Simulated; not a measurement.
# Cu11Sb3, LDA: a self-consistent calculation at fixed positions

Program: an electronic-structure code (development build), plane waves with its own PAW datasets. The cell matches entry 1524607 of the Crystallography Open Database, at 1.021 times its volume per atom.

## Input

Lengths are in Å, energies in eV and positions fractional. Keys for the starting density, mixing and convergence are left out.

```yaml
crystal:
  lattice:
    - [-4.35404, 0.0, 0.0]
    - [0.0, 0.0, 4.756819]
    - [0.0, 9.606278, 2.37841]
  atoms:
    - { symbol: Cu, position: [0.5, 0.253, 0.15] }
    - { symbol: Cu, position: [0.5, 0.403, 0.85] }
    - { symbol: Cu, position: [0.0, 0.167, 0.0] }
    - { symbol: Cu, position: [0.5, 0.12, 0.436] }
    - { symbol: Cu, position: [0.5, 0.556, 0.564] }
    - { symbol: Sb, position: [0.0, 0.989, 0.316] }
    - { symbol: Sb, position: [0.0, 0.305, 0.684] }
    - { symbol: Cu, position: [0.0, 0.596, 0.142] }
    - { symbol: Cu, position: [0.0, 0.738, 0.858] }
    - { symbol: Cu, position: [0.0, 0.453, 0.428] }
    - { symbol: Cu, position: [0.0, 0.881, 0.572] }
    - { symbol: Sb, position: [0.5, 0.833, 0.0] }
    - { symbol: Cu, position: [0.5, 0.69, 0.286] }
    - { symbol: Cu, position: [0.5, 0.976, 0.714] }
kpoints:
  mp_grid: { grid: [4, 4, 2], shift: [0.5, 0.0, 0.0] }
magnetization:
  spin_polarized: false
scf:
  occupations: { method: fermi_dirac, width: 0.0168 }
  lower_state_search: "off"
hamiltonian:
  pseudopotentials: { kind: paw }
  xc: lda
basis:
  ecutwfc: 420
```

## Result

- Free energy: -91118.3136 eV per cell, -6508.4510 eV per atom (its zero depends on the PAW datasets)
- Energy extrapolated to zero smearing: -91118.3121 eV per cell
- Valence electrons: 254
- k-points at the start of the run: 12
- Spin: not polarised

Electrons near each atom are the smooth valence density's integral over a sphere (radii in Å: Cu 1.40, Sb 1.40). The spheres may overlap, only waves up to 11 Å⁻¹ are summed, and the values aren't ionic charges.

| Atom | Electrons |
|---|---|
| Cu 1 | 18.54 |
| Cu 2 | 18.54 |
| Cu 3 | 18.58 |
| Cu 4 | 18.64 |
| Cu 5 | 18.64 |
| Sb 6 | 13.36 |
| Sb 7 | 13.36 |
| Cu 8 | 18.59 |
| Cu 9 | 18.59 |
| Cu 10 | 18.86 |
| Cu 11 | 18.86 |
| Sb 12 | 13.31 |
| Cu 13 | 18.68 |
| Cu 14 | 18.68 |

Long-wave Fourier components of the smooth valence density, as its integral over the cell times exp(-iG·r), in electrons:

| h k l | d, Å | Re | Im |
|---|---|---|---|
| 0 0 1 | 9.606 | -9.40 | 0.00 |
| 0 0 2 | 4.803 | 9.12 | 0.00 |
| 0 1 0 | 4.617 | -4.25 | 4.21 |
| 0 1 1 | 4.617 | -4.25 | 4.21 |
| 1 0 0 | 4.354 | -5.32 | 0.00 |
| 1 0 1 | 3.966 | 5.99 | 0.00 |
| 1 0 -1 | 3.966 | 5.99 | 0.00 |
| 0 1 2 | 3.819 | -0.20 | -13.1 |
| 0 1 -1 | 3.819 | -0.19 | -13.1 |
| 1 0 2 | 3.226 | 20.7 | 0.00 |
| 1 0 -2 | 3.226 | 20.7 | 0.00 |
| 0 0 3 | 3.202 | -11.5 | 0.00 |
| 1 1 1 | 3.168 | -1.43 | 12.5 |
| 1 -1 -1 | 3.168 | -1.43 | -12.5 |

This state isn't known to be the ground state.
